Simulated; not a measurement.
# Ni2Cr4O8, r2SCAN: a self-consistent calculation at fixed positions

Program: an electronic-structure code (development build), plane waves with its own PAW datasets. The cell is strained, with displaced atoms. It was generated, and needn't be a real material.

## Input

Lengths are in Å, energies in eV and positions fractional. Keys for the starting density, mixing and convergence are left out.

```yaml
crystal:
  lattice:
    - [0.009294, 4.161719, 4.180265]
    - [4.215105, 0.144221, 4.045338]
    - [4.306054, 4.117741, 0.053273]
  atoms:
    - { symbol: Ni, position: [0.995067, 0.00346, 0.008077] }
    - { symbol: Ni, position: [0.241465, 0.253692, 0.252629] }
    - { symbol: Cr, position: [0.613343, 0.625609, 0.637155] }
    - { symbol: Cr, position: [0.135631, 0.619375, 0.614748] }
    - { symbol: Cr, position: [0.624187, 0.609264, 0.111805] }
    - { symbol: Cr, position: [0.633312, 0.119488, 0.606214] }
    - { symbol: O, position: [0.380877, 0.386833, 0.399115] }
    - { symbol: O, position: [0.411378, 0.855435, 0.849205] }
    - { symbol: O, position: [0.369741, 0.411725, 0.851986] }
    - { symbol: O, position: [0.860669, 0.430633, 0.864964] }
    - { symbol: O, position: [0.851498, 0.380779, 0.395966] }
    - { symbol: O, position: [0.853273, 0.856934, 0.89605] }
    - { symbol: O, position: [0.370456, 0.859725, 0.377652] }
    - { symbol: O, position: [0.871758, 0.859748, 0.406131] }
kpoints:
  mp_grid: { grid: [4, 4, 4], shift: [0.5, 0.0, 0.5] }
magnetization:
  spin_polarized: false
scf:
  occupations: { method: fermi_dirac }
  lower_state_search: "off"
hamiltonian:
  pseudopotentials: { kind: paw }
  xc: r2scan
basis:
  ecutwfc: 500
```

## Result

- Free energy: -29768.1846 eV per cell, -2126.2989 eV per atom (its zero depends on the PAW datasets)
- Energy extrapolated to zero smearing: -29767.8989 eV per cell
- Valence electrons: 140
- k-points at the start of the run: 32
- Spin: not polarised

Electrons near each atom are the smooth valence density's integral over a sphere (radii in Å: Ni 1.38, Cr 1.40, O 0.95). The spheres may overlap, only waves up to 11 Å⁻¹ are summed, and the values aren't ionic charges.

| Atom | Electrons |
|---|---|
| Ni 1 | 17.86 |
| Ni 2 | 18.15 |
| Cr 3 | 14.31 |
| Cr 4 | 14.38 |
| Cr 5 | 14.35 |
| Cr 6 | 14.13 |
| O 7 | 5.82 |
| O 8 | 5.79 |
| O 9 | 5.76 |
| O 10 | 5.83 |
| O 11 | 5.73 |
| O 12 | 5.69 |
| O 13 | 5.74 |
| O 14 | 5.78 |

Long-wave Fourier components of the smooth valence density, as the integral over the cell of the density times exp(-iG·r), in electrons:

| h k l | d, Å | Re | Im |
|---|---|---|---|
| 1 1 1 | 4.855 | -0.55 | -5.87 |
| 1 0 0 | 4.840 | -2.68 | 2.60 |
| 0 0 1 | 4.764 | -3.65 | 2.24 |
| 0 1 0 | 4.629 | -5.43 | 3.77 |
| 0 1 1 | 4.254 | -4.86 | -0.83 |
| 1 1 0 | 4.082 | 1.50 | -0.29 |
| 1 0 1 | 4.064 | -0.37 | -0.88 |
| 1 0 -1 | 2.976 | 27.2 | 5.86 |
| 1 1 2 | 2.975 | 27.3 | 2.73 |
| 2 1 1 | 2.949 | 27.0 | 2.85 |
| 1 2 1 | 2.916 | 27.2 | 2.34 |
| 1 -1 0 | 2.903 | 27.2 | 3.52 |
| 0 1 -1 | 2.815 | 27.0 | 4.52 |
| 0 1 2 | 2.565 | 22.3 | 20.0 |

This state isn't known to be the ground state. Spin polarisation was switched off, and a magnetic state may lie much lower.
